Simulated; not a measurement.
# Tl2S4Cr2, PBE +U with spin-orbit coupling: a self-consistent calculation at fixed positions

Program: an electronic-structure code (development build), plane waves with its own PAW datasets. The cell matches entry 1530653 of the Crystallography Open Database, at 1.027 times its volume per atom.

## Input

Lengths are in Å, energies in eV and positions fractional. Keys for the starting density, mixing and convergence are left out.

```yaml
crystal:
  lattice:
    - [1.784901, 3.091542, 0.0]
    - [-3.569802, 4.122053, 7.372348]
    - [1.784901, 1.030511, 7.372348]
  atoms:
    - { symbol: Tl, position: [0.24995, 0.58335, 0.91675] }
    - { symbol: Tl, position: [0.74995, 0.08335, 0.41675] }
    - { symbol: S, position: [0.415, 0.195, 0.975] }
    - { symbol: S, position: [0.915, 0.695, 0.475] }
    - { symbol: Cr, position: [0.0, 0.0, 0.0], spin: 3, spin_axis: [0.23317, 0.13462, 0.96307] }
    - { symbol: Cr, position: [0.5, 0.5, 0.5], spin: 3, spin_axis: [0.23317, 0.13462, 0.96307] }
    - { symbol: S, position: [0.085, 0.305, 0.525] }
    - { symbol: S, position: [0.585, 0.805, 0.025] }
kpoints:
  mp_grid: { grid: [5, 3, 4], shift: [0.5, 0.0, 0.5] }
magnetization:
  noncollinear: true
  spin_orbit: true
scf:
  occupations: { method: fermi_dirac }
hamiltonian:
  pseudopotentials: { kind: paw_fr }
  xc: pbe
  hubbard:
    projectors: all-electron-ortho-atomic
    sites: [{ species: Cr, l: d, u_eff: 4.15 }]
total_charge: -1
basis:
  ecutwfc: 420
```

## Result

- Free energy: -33313.8745 eV per cell, -4164.2343 eV per atom (its zero depends on the PAW datasets)
- Energy extrapolated to zero smearing: -33313.8431 eV per cell
- Valence electrons: 79
- k-points at the start of the run: 60
- Spin: spinor wavefunctions
- Total spin moment of the cell: about (-2.7, -6.1, -0.1) μB

Electrons near each atom are the smooth valence density's integral over a sphere (radii in Å: Tl 1.40, S 1.32, Cr 1.40). The spheres may overlap, only waves up to 11 Å⁻¹ are summed, and the values aren't ionic charges. The spin moments are the program's own, under a smooth weight round each atom that overlaps its neighbours', so an atom can show some of a neighbour's spin and they needn't add up to the total.

| Atom | Electrons | Spin moment (x, y, z), μB |
|---|---|---|
| Tl 1 | 11.26 | -0.01, -0.03, 0.00 |
| Tl 2 | 11.26 | -0.01, -0.03, 0.00 |
| S 3 | 5.48 | 0.02, 0.05, 0.00 |
| S 4 | 5.48 | 0.02, 0.05, 0.00 |
| Cr 5 | 13.48 | -1.23, -2.79, -0.06 |
| Cr 6 | 13.48 | -1.23, -2.79, -0.06 |
| S 7 | 5.48 | 0.02, 0.05, 0.00 |
| S 8 | 5.48 | 0.02, 0.05, 0.00 |

Eigenvalues of the Hubbard occupation matrices (spin and orbital together):

- Cr 5 3d: 0.05 0.06 0.06 0.22 0.22 0.59 0.59 0.99 0.99 0.99
- Cr 6 3d: 0.05 0.06 0.06 0.22 0.22 0.59 0.59 0.99 0.99 0.99

Long-wave Fourier components of the smooth valence density, as its integral over the cell times exp(-iG·r), in electrons:

| h k l | d, Å | Re | Im |
|---|---|---|---|
| 0 1 1 | 7.372 | 13.0 | 0.02 |
| 0 2 2 | 3.686 | 30.1 | -0.02 |
| 1 1 0 | 3.062 | 17.5 | 12.2 |
| 0 2 0 | 3.062 | 17.5 | -12.2 |
| 1 0 1 | 3.062 | 17.5 | -12.2 |
| 1 2 1 | 2.977 | 13.8 | -11.9 |
| 0 1 -1 | 2.977 | 13.8 | 11.9 |
| 1 -1 0 | 2.977 | 13.8 | 11.8 |
| 1 0 -1 | 2.698 | 3.22 | -10.6 |
| 0 3 1 | 2.698 | 3.22 | 10.6 |
| 1 1 2 | 2.698 | 3.22 | 10.6 |
| 1 3 2 | 2.534 | 29.3 | 9.75 |
| 1 -2 -1 | 2.534 | 29.3 | -9.74 |
| 0 0 2 | 2.534 | 29.3 | 9.75 |

This state isn't known to be the ground state.
